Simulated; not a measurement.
# Cs2SbAgCl6, PBE: a self-consistent calculation at fixed positions

Program: an electronic-structure code (development build), plane waves with its own PAW datasets. The cell is strained, with displaced atoms. It was generated, and needn't be a real material.

## Input

Lengths are in Å, energies in eV and positions fractional. Keys for the starting density, mixing and convergence are left out.

```yaml
crystal:
  lattice:
    - [0.022162, 5.208761, 5.39113]
    - [5.307379, 0.108421, 5.304871]
    - [5.443013, 5.258136, -0.027213]
  atoms:
    - { symbol: Cs, position: [0.237943, 0.255952, 0.237901] }
    - { symbol: Cs, position: [0.774291, 0.719272, 0.758565] }
    - { symbol: Sb, position: [0.014738, 0.977067, 0.026629] }
    - { symbol: Ag, position: [0.528655, 0.516607, 0.441975] }
    - { symbol: Cl, position: [0.739873, 0.223077, 0.260539] }
    - { symbol: Cl, position: [0.252653, 0.724399, 0.26517] }
    - { symbol: Cl, position: [0.246039, 0.72798, 0.767537] }
    - { symbol: Cl, position: [0.760362, 0.251016, 0.744438] }
    - { symbol: Cl, position: [0.270267, 0.274603, 0.731958] }
    - { symbol: Cl, position: [0.744129, 0.781457, 0.231713] }
kpoints:
  mp_grid: { grid: [3, 3, 3], shift: [0.5, 0.0, 0.0] }
magnetization:
  spin_polarized: false
scf:
  occupations: { method: fermi_dirac, width: 0.016 }
  lower_state_search: "off"
hamiltonian:
  pseudopotentials: { kind: paw }
  xc: pbe
basis:
  ecutwfc: 420
```

## Result

- Free energy: -31905.8069 eV per cell, -3190.5807 eV per atom (its zero depends on the PAW datasets)
- Energy extrapolated to zero smearing: -31905.8069 eV per cell
- Valence electrons: 94
- k-points at the start of the run: 14
- Spin: not polarised

Electrons near each atom are the smooth valence density's integral over a sphere (radii in Å: Cs 1.40, Sb 1.40, Ag 1.40, Cl 1.28). The spheres may overlap, only waves up to 11 Å⁻¹ are summed, and the values aren't ionic charges.

| Atom | Electrons |
|---|---|
| Cs 1 | 6.68 |
| Cs 2 | 6.68 |
| Sb 3 | 12.85 |
| Ag 4 | 17.99 |
| Cl 5 | 6.24 |
| Cl 6 | 6.31 |
| Cl 7 | 6.19 |
| Cl 8 | 6.19 |
| Cl 9 | 6.19 |
| Cl 10 | 6.24 |

Long-wave Fourier components of the smooth valence density, as its integral over the cell times exp(-iG·r), in electrons:

| h k l | d, Å | Re | Im |
|---|---|---|---|
| 0 0 1 | 6.199 | -3.02 | -7.87 |
| 1 1 1 | 6.161 | -4.73 | -2.65 |
| 1 0 0 | 6.122 | -3.51 | 1.79 |
| 0 1 0 | 5.992 | -6.42 | 3.18 |
| 0 1 1 | 5.361 | 27.3 | 1.95 |
| 1 1 0 | 5.360 | 27.1 | 0.70 |
| 1 0 1 | 5.177 | 27.1 | 1.32 |
| 1 0 -1 | 3.832 | 22.4 | -7.11 |
| 1 1 2 | 3.782 | 22.3 | 4.00 |
| 1 2 1 | 3.751 | 24.6 | 1.95 |
| 2 1 1 | 3.746 | 23.7 | -0.37 |
| 0 1 -1 | 3.702 | 21.9 | 0.95 |
| 1 -1 0 | 3.670 | 23.1 | -1.20 |
| 0 1 2 | 3.266 | -2.77 | -9.58 |

This state isn't known to be the ground state.
